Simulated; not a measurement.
# Cd2I2, a composed functional: a self-consistent calculation at fixed positions

Program: an electronic-structure code (development build), plane waves with its own PAW datasets. The cell is a known structure type with other elements put in, at an estimated volume. It was generated, and needn't be a real material.

## Input

Lengths are in Å, energies in eV and positions fractional. Keys for the starting density, mixing and convergence are left out.

```yaml
crystal:
  lattice:
    - [4.750934, 0.0, 0.0]
    - [-2.375467, 4.114433, 0.0]
    - [0.0, 0.0, 7.710822]
  atoms:
    - { symbol: Cd, position: [0.66667, 0.33333, 0.0] }
    - { symbol: Cd, position: [0.33334, 0.66667, 0.5] }
    - { symbol: I, position: [0.66667, 0.33333, 0.375] }
    - { symbol: I, position: [0.33334, 0.66667, 0.875] }
kpoints:
  mp_grid: { grid: [5, 5, 3], shift: [0.0, 0.0, 0.5] }
magnetization:
  spin_polarized: false
scf:
  occupations: { method: gaussian, width: 0.1791 }
  lower_state_search: "off"
hamiltonian:
  pseudopotentials: { kind: paw }
  xc: { exchange: r2scan, correlation: pbe }
basis:
  ecutwfc: 500
```

## Result

- Free energy: -31590.1242 eV per cell, -7897.5310 eV per atom (its zero depends on the PAW datasets)
- Energy extrapolated to zero smearing: -31590.0923 eV per cell
- Valence electrons: 74
- k-points at the start of the run: 10
- Spin: not polarised

Electrons near each atom are the smooth valence density's integral over a sphere (radii in Å: Cd 1.40, I 1.40). The spheres may overlap, only waves up to 11 Å⁻¹ are summed, and the values aren't ionic charges.

| Atom | Electrons |
|---|---|
| Cd 1 | 18.69 |
| Cd 2 | 18.69 |
| I 3 | 15.13 |
| I 4 | 15.13 |

Long-wave Fourier components of the smooth valence density, as its integral over the cell times exp(-iG·r), in electrons:

| h k l | d, Å | Re | Im |
|---|---|---|---|
| 0 1 0 | 4.114 | -28.4 | 0.00 |
| 1 0 0 | 4.114 | -28.4 | 0.00 |
| 1 -1 0 | 4.114 | -28.4 | 0.00 |
| 0 0 2 | 3.855 | 30.9 | 24.3 |
| 0 1 1 | 3.630 | -14.3 | -11.7 |
| 0 1 -1 | 3.630 | 14.3 | -11.7 |
| 1 0 1 | 3.630 | 14.3 | 11.7 |
| 1 0 -1 | 3.630 | -14.3 | 11.7 |
| 1 -1 1 | 3.630 | -14.3 | -11.7 |
| 1 -1 -1 | 3.630 | 14.3 | -11.7 |
| 0 1 2 | 2.813 | -12.9 | -9.51 |
| 0 1 -2 | 2.813 | -12.9 | 9.51 |
| 1 0 2 | 2.813 | -12.9 | -9.51 |
| 1 0 -2 | 2.813 | -12.9 | 9.51 |

This state isn't known to be the ground state.
